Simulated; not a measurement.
# Ce3Sb, a composed functional: a self-consistent calculation at fixed positions

Program: an electronic-structure code (development build), plane waves with its own PAW datasets. The cell is a known structure type with other elements put in, at an estimated volume. It was generated, and needn't be a real material.

## Input

Lengths are in Å, energies in eV and positions fractional. Keys for the starting density, mixing and convergence are left out.

```yaml
crystal:
  lattice:
    - [5.008158, 0.0, 0.0]
    - [0.0, 5.008158, 0.0]
    - [0.0, 0.0, 5.008158]
  atoms:
    - { symbol: Ce, position: [0.0, 0.5, 0.5] }
    - { symbol: Ce, position: [0.5, 0.0, 0.5] }
    - { symbol: Ce, position: [0.5, 0.5, 0.0] }
    - { symbol: Sb, position: [0.0, 0.0, 0.0] }
kpoints:
  mp_grid: { grid: [4, 4, 4], shift: [0.5, 0.5, 0.5] }
magnetization:
  spin_polarized: false
scf:
  occupations: { method: gaussian, width: 0.1857 }
  lower_state_search: "off"
hamiltonian:
  pseudopotentials: { kind: paw }
  xc: { exchange: { pbe: 0.56, b88: 0.44 }, correlation: pbe }
basis:
  ecutwfc: 420
```

## Result

- Free energy: -26255.4231 eV per cell, -6563.8558 eV per atom (its zero depends on the PAW datasets)
- Energy extrapolated to zero smearing: -26255.2635 eV per cell
- Valence electrons: 51
- k-points at the start of the run: 4
- Spin: not polarised

Electrons near each atom are the smooth valence density's integral over a sphere (radii in Å: Ce 1.40, Sb 1.40). The spheres may overlap, only waves up to 11 Å⁻¹ are summed, and the values aren't ionic charges.

| Atom | Electrons |
|---|---|
| Ce 1 | 9.40 |
| Ce 2 | 9.40 |
| Ce 3 | 9.40 |
| Sb 4 | 13.09 |

Long-wave Fourier components of the smooth valence density, as its integral over the cell times exp(-iG·r), in electrons:

| h k l | d, Å | Re | Im |
|---|---|---|---|
| 0 0 1 | 5.008 | 3.85 | 0.00 |
| 0 1 0 | 5.008 | 3.85 | 0.00 |
| 1 0 0 | 5.008 | 3.85 | 0.00 |
| 0 1 1 | 3.541 | 4.34 | 0.00 |
| 0 1 -1 | 3.541 | 4.34 | 0.00 |
| 1 0 1 | 3.541 | 4.34 | 0.00 |
| 1 0 -1 | 3.541 | 4.34 | 0.00 |
| 1 1 0 | 3.541 | 4.34 | 0.00 |
| 1 -1 0 | 3.541 | 4.34 | 0.00 |
| 1 1 1 | 2.892 | 21.3 | 0.00 |
| 1 1 -1 | 2.892 | 21.3 | 0.00 |
| 1 -1 1 | 2.892 | 21.3 | 0.00 |
| 1 -1 -1 | 2.892 | 21.3 | 0.00 |
| 0 0 2 | 2.504 | 16.9 | 0.00 |

This state isn't known to be the ground state.
